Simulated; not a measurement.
# NGeCa3, r2SCAN: a self-consistent calculation at fixed positions

Program: an electronic-structure code (development build), plane waves with its own PAW datasets. The cell is strained, with displaced atoms. It was generated, and needn't be a real material.

## Input

Lengths are in Å, energies in eV and positions fractional. Keys for the starting density, mixing and convergence are left out.

```yaml
crystal:
  lattice:
    - [4.865152, -0.06218, -0.015077]
    - [-0.06218, 4.839359, 0.069725]
    - [-0.015077, 0.069725, 4.908864]
  atoms:
    - { symbol: "N", position: [0.500055, 0.500456, 0.52081] }
    - { symbol: Ge, position: [0.012706, 0.006477, 0.995709] }
    - { symbol: Ca, position: [0.000911, 0.497972, 0.493095] }
    - { symbol: Ca, position: [0.507746, 0.00768, 0.488076] }
    - { symbol: Ca, position: [0.497187, 0.492209, 0.997216] }
kpoints:
  mp_grid: { grid: [4, 4, 4], shift: [0.0, 0.5, 0.0] }
magnetization:
  spin_polarized: false
scf:
  occupations: { method: fermi_dirac, width: 0.0714 }
  lower_state_search: "off"
hamiltonian:
  pseudopotentials: { kind: paw }
  xc: r2scan
basis:
  ecutwfc: 500
```

## Result

- Free energy: -10156.9674 eV per cell, -2031.3935 eV per atom (its zero depends on the PAW datasets)
- Energy extrapolated to zero smearing: -10156.9374 eV per cell
- Valence electrons: 49
- k-points at the start of the run: 32
- Spin: not polarised

Electrons near each atom are the smooth valence density's integral over a sphere (radii in Å: N 1.02, Ge 1.40, Ca 1.40). The spheres may overlap, only waves up to 11 Å⁻¹ are summed, and the values aren't ionic charges.

| Atom | Electrons |
|---|---|
| N 1 | 4.78 |
| Ge 2 | 12.75 |
| Ca 3 | 8.49 |
| Ca 4 | 8.48 |
| Ca 5 | 8.50 |

Long-wave Fourier components of the smooth valence density, as its integral over the cell times exp(-iG·r), in electrons:

| h k l | d, Å | Re | Im |
|---|---|---|---|
| 0 0 1 | 4.907 | -0.14 | 0.17 |
| 1 0 0 | 4.864 | -0.23 | -0.77 |
| 0 1 0 | 4.837 | -0.20 | -1.31 |
| 0 1 1 | 3.495 | 8.29 | -0.92 |
| 1 -1 0 | 3.474 | 8.29 | -0.48 |
| 1 0 -1 | 3.464 | 8.15 | -1.05 |
| 1 0 1 | 3.445 | 8.20 | -1.37 |
| 0 1 -1 | 3.397 | 8.18 | 0.18 |
| 1 1 0 | 3.387 | 8.12 | -0.30 |
| 1 -1 -1 | 2.869 | 22.1 | -2.07 |
| 1 1 1 | 2.808 | 21.8 | 0.18 |
| 1 -1 1 | 2.803 | 21.8 | 0.77 |
| 1 1 -1 | 2.767 | 21.4 | -2.59 |
| 0 0 2 | 2.454 | 25.1 | 0.96 |

This state isn't known to be the ground state.
